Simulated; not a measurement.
# O10Pb4Cr2, r2SCAN: a self-consistent calculation at fixed positions

Program: an electronic-structure code (development build), plane waves with its own PAW datasets. The cell matches entry 1542231 of the Crystallography Open Database, at 0.980 times its volume per atom.

## Input

Lengths are in Å, energies in eV and positions fractional. Keys for the starting density, mixing and convergence are left out.

```yaml
crystal:
  lattice:
    - [6.95706954, 2.8034195, 0.0]
    - [6.95706954, -2.8034195, 0.0]
    - [3.01852465, 0.0, -6.37709522]
  atoms:
    - { symbol: O, position: [0.0894, 0.6152, 0.7757] }
    - { symbol: O, position: [0.3848, 0.9106, 0.2243] }
    - { symbol: O, position: [0.9106, 0.3848, 0.2243] }
    - { symbol: O, position: [0.6152, 0.0894, 0.7757] }
    - { symbol: Pb, position: [0.1438, 0.1438, 0.8854] }
    - { symbol: Pb, position: [0.8562, 0.8562, 0.1146] }
    - { symbol: Pb, position: [0.5203, 0.5203, 0.7308] }
    - { symbol: Pb, position: [0.4797, 0.4797, 0.2692] }
    - { symbol: Cr, position: [0.8298, 0.8298, 0.6615] }
    - { symbol: Cr, position: [0.1702, 0.1702, 0.3385] }
    - { symbol: O, position: [0.254, 0.746, 0.0] }
    - { symbol: O, position: [0.746, 0.254, 0.0] }
    - { symbol: O, position: [0.0911, 0.0911, 0.5934] }
    - { symbol: O, position: [0.9089, 0.9089, 0.4066] }
    - { symbol: O, position: [0.7039, 0.7039, 0.7013] }
    - { symbol: O, position: [0.2961, 0.2961, 0.2987] }
kpoints:
  mp_grid: { grid: [4, 4, 3], shift: [0.0, 0.0, 0.5] }
magnetization:
  spin_polarized: false
scf:
  occupations: { method: fermi_dirac }
  lower_state_search: "off"
hamiltonian:
  pseudopotentials: { kind: paw }
  xc: r2scan
basis:
  ecutwfc: 500
```

## Result

- Free energy: -60135.3075 eV per cell, -3758.4567 eV per atom (its zero depends on the PAW datasets)
- Energy extrapolated to zero smearing: -60135.3073 eV per cell
- Valence electrons: 144
- k-points at the start of the run: 17
- Spin: not polarised

Electrons near each atom are the smooth valence density's integral over a sphere (radii in Å: O 0.95, Pb 1.40, Cr 1.40). The spheres may overlap, only waves up to 11 Å⁻¹ are summed, and the values aren't ionic charges.

| Atom | Electrons |
|---|---|
| O 1 | 5.69 |
| O 2 | 5.69 |
| O 3 | 5.69 |
| O 4 | 5.69 |
| Pb 5 | 11.85 |
| Pb 6 | 11.85 |
| Pb 7 | 11.89 |
| Pb 8 | 11.89 |
| Cr 9 | 16.73 |
| Cr 10 | 16.73 |
| O 11 | 5.71 |
| O 12 | 5.71 |
| O 13 | 5.71 |
| O 14 | 5.71 |
| O 15 | 5.71 |
| O 16 | 5.71 |

Long-wave Fourier components of the smooth valence density, as its integral over the cell times exp(-iG·r), in electrons:

| h k l | d, Å | Re | Im |
|---|---|---|---|
| 0 0 1 | 6.377 | 3.91 | 0.00 |
| 1 1 0 | 6.288 | 4.10 | 0.00 |
| 1 1 1 | 5.919 | 2.59 | 0.00 |
| 0 1 0 | 5.121 | 10.0 | 0.00 |
| 1 0 0 | 5.121 | 10.0 | 0.00 |
| 0 1 1 | 4.383 | -16.9 | 0.00 |
| 1 0 1 | 4.383 | -16.9 | 0.00 |
| 1 1 -1 | 3.747 | 16.1 | 0.00 |
| 0 1 -1 | 3.691 | 14.7 | 0.00 |
| 1 0 -1 | 3.691 | 14.7 | 0.00 |
| 1 1 2 | 3.514 | 25.1 | 0.00 |
| 1 2 1 | 3.507 | 9.43 | 0.00 |
| 2 1 1 | 3.507 | 9.43 | 0.00 |
| 2 2 1 | 3.470 | 27.0 | 0.00 |

This state isn't known to be the ground state.
